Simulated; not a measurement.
# P2CuReO6, PBE: a self-consistent calculation at fixed positions

Program: an electronic-structure code (development build), plane waves with its own PAW datasets. The cell is a known structure type with other elements put in, at an estimated volume. It was generated, and needn't be a real material.

## Input

Lengths are in Å, energies in eV and positions fractional. Keys for the starting density, mixing and convergence are left out.

```yaml
crystal:
  lattice:
    - [0.0, 4.945606, 0.0]
    - [4.945606, 0.0, 0.0]
    - [2.472803, 2.472803, -3.838084]
  atoms:
    - { symbol: P, position: [0.75, 0.25, 0.5] }
    - { symbol: P, position: [0.25, 0.75, 0.5] }
    - { symbol: Cu, position: [0.0, 0.0, 0.0] }
    - { symbol: Re, position: [0.5, 0.5, 0.0] }
    - { symbol: O, position: [0.238, 0.272, 0.0] }
    - { symbol: O, position: [0.272, 0.762, 0.0] }
    - { symbol: O, position: [0.762, 0.728, 0.0] }
    - { symbol: O, position: [0.728, 0.238, 0.0] }
    - { symbol: O, position: [0.28, 0.28, 0.44] }
    - { symbol: O, position: [0.72, 0.72, 0.56] }
kpoints:
  mp_grid: { grid: [4, 4, 5], shift: [0.0, 0.0, 0.0] }
magnetization:
  spin_polarized: false
scf:
  occupations: { method: fermi_dirac }
  lower_state_search: "off"
hamiltonian:
  pseudopotentials: { kind: paw }
  xc: pbe
basis:
  ecutwfc: 420
```

## Result

- Free energy: -22390.0273 eV per cell, -2239.0027 eV per atom (its zero depends on the PAW datasets)
- Energy extrapolated to zero smearing: -22389.8958 eV per cell
- Valence electrons: 80
- k-points at the start of the run: 42
- Spin: not polarised

Electrons near each atom are the smooth valence density's integral over a sphere (radii in Å: P 1.39, Cu 1.40, Re 1.40, O 0.95). The spheres may overlap, only waves up to 11 Å⁻¹ are summed, and the values aren't ionic charges.

| Atom | Electrons |
|---|---|
| P 1 | 3.89 |
| P 2 | 3.89 |
| Cu 3 | 20.51 |
| Re 4 | 17.95 |
| O 5 | 5.95 |
| O 6 | 5.95 |
| O 7 | 5.95 |
| O 8 | 5.95 |
| O 9 | 5.92 |
| O 10 | 5.92 |

Long-wave Fourier components of the smooth valence density, as its integral over the cell times exp(-iG·r), in electrons:

| h k l | d, Å | Re | Im |
|---|---|---|---|
| 0 1 0 | 4.157 | 3.19 | 0.00 |
| 0 1 1 | 4.157 | 3.19 | 0.00 |
| 1 0 0 | 4.157 | 3.19 | 0.00 |
| 1 0 1 | 4.157 | 3.19 | 0.00 |
| 0 0 1 | 3.838 | 31.5 | 0.00 |
| 1 1 1 | 3.497 | 29.8 | 0.00 |
| 1 -1 0 | 3.497 | 29.8 | 0.00 |
| 1 1 0 | 2.585 | 14.8 | 0.00 |
| 1 1 2 | 2.585 | 14.8 | 0.00 |
| 1 -1 1 | 2.585 | 14.8 | 0.00 |
| 1 -1 -1 | 2.585 | 14.8 | 0.00 |
| 0 2 1 | 2.473 | 14.1 | 0.00 |
| 2 0 1 | 2.473 | 14.1 | 0.00 |
| 0 1 2 | 2.273 | 10.0 | 0.00 |

This state isn't known to be the ground state.
